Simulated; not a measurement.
# P4Rh8, PBE: a self-consistent calculation at fixed positions

Program: an electronic-structure code (development build), plane waves with its own PAW datasets. The cell is a known structure type with other elements put in, then strained and with its atoms displaced. It was generated, and needn't be a real material.

## Input

Lengths are in Å, energies in eV and positions fractional. Keys for the starting density, mixing and convergence are left out.

```yaml
crystal:
  lattice:
    - [6.893702, -0.014231, 0.030744]
    - [-0.01218, 6.119538, -0.167951]
    - [0.017204, -0.109814, 3.901753]
  atoms:
    - { symbol: P, position: [0.102141, 0.243843, 0.244038] }
    - { symbol: P, position: [0.899967, 0.752618, 0.760307] }
    - { symbol: P, position: [0.621173, 0.253492, 0.765725] }
    - { symbol: P, position: [0.390462, 0.744937, 0.241931] }
    - { symbol: Rh, position: [0.082103, 0.873268, 0.251249] }
    - { symbol: Rh, position: [0.912102, 0.147078, 0.757734] }
    - { symbol: Rh, position: [0.569385, 0.635967, 0.760756] }
    - { symbol: Rh, position: [0.437057, 0.35299, 0.244894] }
    - { symbol: Rh, position: [0.838113, 0.4758, 0.26028] }
    - { symbol: Rh, position: [0.154409, 0.512324, 0.760313] }
    - { symbol: Rh, position: [0.351832, 0.007411, 0.746221] }
    - { symbol: Rh, position: [0.658671, 0.981109, 0.269129] }
kpoints:
  mp_grid: { grid: [3, 3, 5], shift: [0.5, 0.5, 0.5] }
magnetization:
  spin_polarized: false
scf:
  occupations: { method: fermi_dirac }
  lower_state_search: "off"
hamiltonian:
  pseudopotentials: { kind: paw }
  xc: pbe
basis:
  ecutwfc: 420
```

## Result

- Free energy: -54252.7499 eV per cell, -4521.0625 eV per atom (its zero depends on the PAW datasets)
- Energy extrapolated to zero smearing: -54252.5978 eV per cell
- Valence electrons: 156
- k-points at the start of the run: 23
- Spin: not polarised

Electrons near each atom are the smooth valence density's integral over a sphere (radii in Å: P 1.39, Rh 1.40). The spheres may overlap, only waves up to 11 Å⁻¹ are summed, and the values aren't ionic charges.

| Atom | Electrons |
|---|---|
| P 1 | 5.22 |
| P 2 | 5.10 |
| P 3 | 5.52 |
| P 4 | 5.27 |
| Rh 5 | 16.69 |
| Rh 6 | 16.80 |
| Rh 7 | 16.63 |
| Rh 8 | 16.59 |
| Rh 9 | 16.35 |
| Rh 10 | 16.33 |
| Rh 11 | 16.34 |
| Rh 12 | 16.36 |

Long-wave Fourier components of the smooth valence density, as the integral over the cell of the density times exp(-iG·r), in electrons:

| h k l | d, Å | Re | Im |
|---|---|---|---|
| 1 0 0 | 6.894 | -1.98 | 2.21 |
| 0 1 0 | 6.112 | 0.74 | -1.95 |
| 1 -1 0 | 4.582 | -2.29 | 0.34 |
| 1 1 0 | 4.565 | 4.16 | -2.05 |
| 0 0 1 | 3.897 | 0.66 | 0.04 |
| 2 0 0 | 3.447 | 11.5 | -0.20 |
| 1 0 1 | 3.405 | 12.1 | -1.70 |
| 1 0 -1 | 3.380 | -11.6 | -1.46 |
| 0 1 -1 | 3.372 | -0.96 | 1.49 |
| 0 1 1 | 3.206 | -3.25 | -1.93 |
| 0 2 0 | 3.056 | 27.8 | 3.14 |
| 1 -1 1 | 3.041 | -21.9 | -1.77 |
| 1 1 -1 | 3.018 | -17.8 | 1.09 |
| 2 -1 0 | 3.007 | -24.9 | 1.47 |

This state isn't known to be the ground state.
